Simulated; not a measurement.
# S10Ag4, r2SCAN: a self-consistent calculation at fixed positions

Program: an electronic-structure code (development build), plane waves with its own PAW datasets. The cell is a known structure type with other elements put in, then strained and with its atoms displaced. It was generated, and needn't be a real material.

## Input

Lengths are in Å, energies in eV and positions fractional. Keys for the starting density, mixing and convergence are left out.

```yaml
crystal:
  lattice:
    - [0.074848, 3.622235, 0.041041]
    - [6.651809, -1.680502, 0.186994]
    - [-0.756781, 1.678104, -11.155065]
  atoms:
    - { symbol: S, position: [0.035389, 0.02035, 0.994216] }
    - { symbol: S, position: [0.014495, 0.499038, 0.503238] }
    - { symbol: Ag, position: [0.178593, 0.096852, 0.631559] }
    - { symbol: Ag, position: [0.779922, 0.916328, 0.369802] }
    - { symbol: Ag, position: [0.371368, 0.582963, 0.866803] }
    - { symbol: Ag, position: [0.679968, 0.431624, 0.152028] }
    - { symbol: S, position: [0.662488, 0.319776, 0.930151] }
    - { symbol: S, position: [0.316518, 0.677068, 0.056209] }
    - { symbol: S, position: [0.971223, 0.829451, 0.836296] }
    - { symbol: S, position: [0.018143, 0.178976, 0.172152] }
    - { symbol: S, position: [0.640599, 0.818259, 0.560924] }
    - { symbol: S, position: [0.405589, 0.187942, 0.416967] }
    - { symbol: S, position: [0.842043, 0.356051, 0.684153] }
    - { symbol: S, position: [0.139358, 0.641212, 0.321939] }
kpoints:
  mp_grid: { grid: [5, 3, 2], shift: [0.0, 0.5, 0.5] }
magnetization:
  spin_polarized: false
scf:
  occupations: { method: fermi_dirac, width: 0.0903 }
  lower_state_search: "off"
hamiltonian:
  pseudopotentials: { kind: paw }
  xc: r2scan
basis:
  ecutwfc: 500
```

## Result

- Free energy: -39466.5906 eV per cell, -2819.0422 eV per atom (its zero depends on the PAW datasets)
- Energy extrapolated to zero smearing: -39466.4478 eV per cell
- Valence electrons: 136
- k-points at the start of the run: 15
- Spin: not polarised

Electrons near each atom are the smooth valence density's integral over a sphere (radii in Å: S 1.32, Ag 1.40). The spheres may overlap, only waves up to 11 Å⁻¹ are summed, and the values aren't ionic charges.

| Atom | Electrons |
|---|---|
| S 1 | 5.35 |
| S 2 | 5.06 |
| Ag 3 | 18.08 |
| Ag 4 | 18.15 |
| Ag 5 | 18.30 |
| Ag 6 | 18.07 |
| S 7 | 5.10 |
| S 8 | 5.30 |
| S 9 | 5.39 |
| S 10 | 5.32 |
| S 11 | 5.19 |
| S 12 | 5.12 |
| S 13 | 5.26 |
| S 14 | 5.22 |

Long-wave Fourier components of the smooth valence density, as its integral over the cell times exp(-iG·r), in electrons:

| h k l | d, Å | Re | Im |
|---|---|---|---|
| 0 0 1 | 11.144 | -1.00 | -1.26 |
| 0 1 0 | 6.654 | -3.65 | -0.78 |
| 0 1 -1 | 5.986 | -31.3 | 0.53 |
| 0 0 2 | 5.572 | 1.03 | 2.82 |
| 0 1 1 | 5.475 | -30.4 | 2.82 |
| 0 1 -2 | 4.502 | 35.4 | 1.69 |
| 0 1 2 | 4.074 | -24.4 | 3.86 |
| 0 0 3 | 3.715 | -2.03 | 4.99 |
| 1 0 0 | 3.509 | 1.73 | 3.59 |
| 1 0 1 | 3.459 | 14.6 | -1.15 |
| 1 -1 1 | 3.422 | -11.4 | 2.91 |
| 1 -1 0 | 3.415 | 20.0 | 2.61 |
| 0 1 -3 | 3.393 | 35.0 | 2.14 |
| 0 2 0 | 3.327 | 19.9 | -2.83 |

This state isn't known to be the ground state.
